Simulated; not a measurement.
# F3V2, RPBE +U: a self-consistent calculation at fixed positions

Program: an electronic-structure code (development build), plane waves with its own PAW datasets. The cell is a crystal's, with a point defect. It was generated, and needn't be a real material.

## Input

Lengths are in Å, energies in eV and positions fractional. Keys for the starting density, mixing and convergence are left out.

```yaml
crystal:
  lattice:
    - [5.046061, -0.011594, 0.009287]
    - [-0.011594, 5.014935, -0.025704]
    - [0.005391, -0.01492, 2.939861]
  atoms:
    - { symbol: F, position: [0.202862, 0.796602, 0.533861] }
    - { symbol: F, position: [0.697324, 0.70167, 0.009644] }
    - { symbol: F, position: [0.80432, 0.202579, 0.476704] }
    - { symbol: V, position: [0.986667, 0.006807, 0.998328], spin: 2, spin_axis: [0.00183, -0.00507, 0.99999] }
    - { symbol: V, position: [0.501234, 0.482586, 0.487991], spin: -2, spin_axis: [0.00183, -0.00507, 0.99999] }
kpoints:
  mp_grid: { grid: [4, 4, 6], shift: [0.5, 0.0, 0.5] }
magnetization:
  noncollinear: true
  spin_orbit: false
scf:
  occupations: { method: fermi_dirac, width: 0.1045 }
hamiltonian:
  pseudopotentials: { kind: paw }
  xc: rpbe
  hubbard:
    projectors: all-electron-ortho-atomic
    sites: [{ species: V, l: d, u: 4.01, j: 0.61 }]
basis:
  ecutwfc: 420
```

## Result

- Free energy: -8264.0860 eV per cell, -1652.8172 eV per atom (its zero depends on the PAW datasets)
- Energy extrapolated to zero smearing: -8264.0745 eV per cell
- Valence electrons: 47
- k-points at the start of the run: 96
- Spin: spinor wavefunctions
- Total spin moment of the cell: about (0.0, 0.0, -0.9) μB

Electrons near each atom are the smooth valence density's integral over a sphere (radii in Å: F 0.96, V 1.40). The spheres may overlap, only waves up to 11 Å⁻¹ are summed, and the values aren't ionic charges. The spin moments are the program's own, under a smooth weight round each atom that overlaps its neighbours', so an atom can show some of a neighbour's spin and they needn't add up to the total.

| Atom | Electrons | Spin moment (x, y, z), μB |
|---|---|---|
| F 1 | 6.75 | 0.00, 0.00, 0.09 |
| F 2 | 6.77 | 0.00, 0.00, -0.14 |
| F 3 | 6.81 | 0.00, 0.00, 0.15 |
| V 4 | 12.25 | 0.00, -0.01, 2.38 |
| V 5 | 11.99 | -0.01, 0.01, -2.66 |

Eigenvalues of the Hubbard occupation matrices (spin and orbital together):

- V 4 3d: 0.02 0.03 0.03 0.07 0.10 0.12 0.13 0.99 0.99 1.00
- V 5 3d: 0.02 0.02 0.02 0.05 0.07 0.14 0.28 0.98 1.00 1.00

Long-wave Fourier components of the smooth valence density, as its integral over the cell times exp(-iG·r), in electrons:

| h k l | d, Å | Re | Im |
|---|---|---|---|
| 1 0 0 | 5.046 | 1.86 | 6.90 |
| 0 1 0 | 5.015 | 1.85 | 4.51 |
| 1 -1 0 | 3.565 | 14.6 | 0.46 |
| 1 1 0 | 3.549 | 25.4 | -2.35 |
| 0 0 1 | 2.940 | -5.22 | -0.51 |
| 0 1 -1 | 2.547 | 11.9 | 4.47 |
| 1 0 1 | 2.544 | 12.0 | 6.07 |
| 1 0 -1 | 2.536 | 8.04 | 4.46 |
| 0 1 1 | 2.525 | 8.84 | 6.07 |
| 2 0 0 | 2.523 | 2.86 | -1.51 |
| 0 2 0 | 2.507 | 2.32 | -1.85 |
| 1 -1 1 | 2.279 | 12.8 | 0.56 |
| 1 1 -1 | 2.269 | -12.3 | -2.96 |
| 1 1 1 | 2.259 | -12.6 | -2.76 |

A later search on this cell and these settings reached a lower state, so the state above isn't the ground state.
